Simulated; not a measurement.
# BPd3, LDA: a self-consistent calculation at fixed positions

Program: an electronic-structure code (development build), plane waves with its own PAW datasets. The cell is a crystal's, with a point defect. It was generated, and needn't be a real material.

## Input

Lengths are in Å, energies in eV and positions fractional. Keys for the starting density, mixing and convergence are left out.

```yaml
crystal:
  lattice:
    - [4.183983, -0.002854, 0.00255]
    - [-0.002854, 4.267001, -0.04003]
    - [0.00255, -0.04003, 4.232471]
  atoms:
    - { symbol: B, position: [0.479297, 0.508434, 0.493848] }
    - { symbol: Pd, position: [0.99423, 0.463946, 0.4562] }
    - { symbol: Pd, position: [0.543422, 0.001118, 0.49107] }
    - { symbol: Pd, position: [0.480725, 0.434941, 0.972049] }
kpoints:
  mp_grid: { grid: [4, 4, 4], shift: [0.5, 0.5, 0.5] }
magnetization:
  spin_polarized: false
scf:
  occupations: { method: fermi_dirac, width: 0.1157 }
  lower_state_search: "off"
hamiltonian:
  pseudopotentials: { kind: paw }
  xc: lda
basis:
  ecutwfc: 420
```

## Result

- Free energy: -20681.8920 eV per cell, -5170.4730 eV per atom (its zero depends on the PAW datasets)
- Energy extrapolated to zero smearing: -20681.8533 eV per cell
- Valence electrons: 57
- k-points at the start of the run: 32
- Spin: not polarised

Electrons near each atom are the smooth valence density's integral over a sphere (radii in Å: B 1.15, Pd 1.40). The spheres may overlap, only waves up to 11 Å⁻¹ are summed, and the values aren't ionic charges.

| Atom | Electrons |
|---|---|
| B 1 | 3.16 |
| Pd 2 | 17.30 |
| Pd 3 | 17.25 |
| Pd 4 | 17.26 |

Long-wave Fourier components of the smooth valence density, as its integral over the cell times exp(-iG·r), in electrons:

| h k l | d, Å | Re | Im |
|---|---|---|---|
| 0 1 0 | 4.266 | -14.7 | -8.87 |
| 0 0 1 | 4.232 | -15.8 | -2.23 |
| 1 0 0 | 4.184 | -15.4 | 2.35 |
| 0 1 -1 | 3.033 | -10.0 | -2.60 |
| 1 -1 0 | 2.989 | -10.1 | 2.16 |
| 1 1 0 | 2.985 | -10.9 | 6.13 |
| 1 0 1 | 2.977 | -9.43 | -9.14 |
| 0 1 1 | 2.977 | -9.69 | -1.40 |
| 1 0 -1 | 2.974 | -10.5 | -0.22 |
| 1 -1 1 | 2.458 | 27.7 | -2.44 |
| 1 1 -1 | 2.454 | 26.8 | -0.02 |
| 1 -1 -1 | 2.426 | 25.1 | -11.6 |
| 1 1 1 | 2.425 | 23.8 | 8.81 |
| 0 2 0 | 2.133 | 21.5 | 9.25 |

This state isn't known to be the ground state.
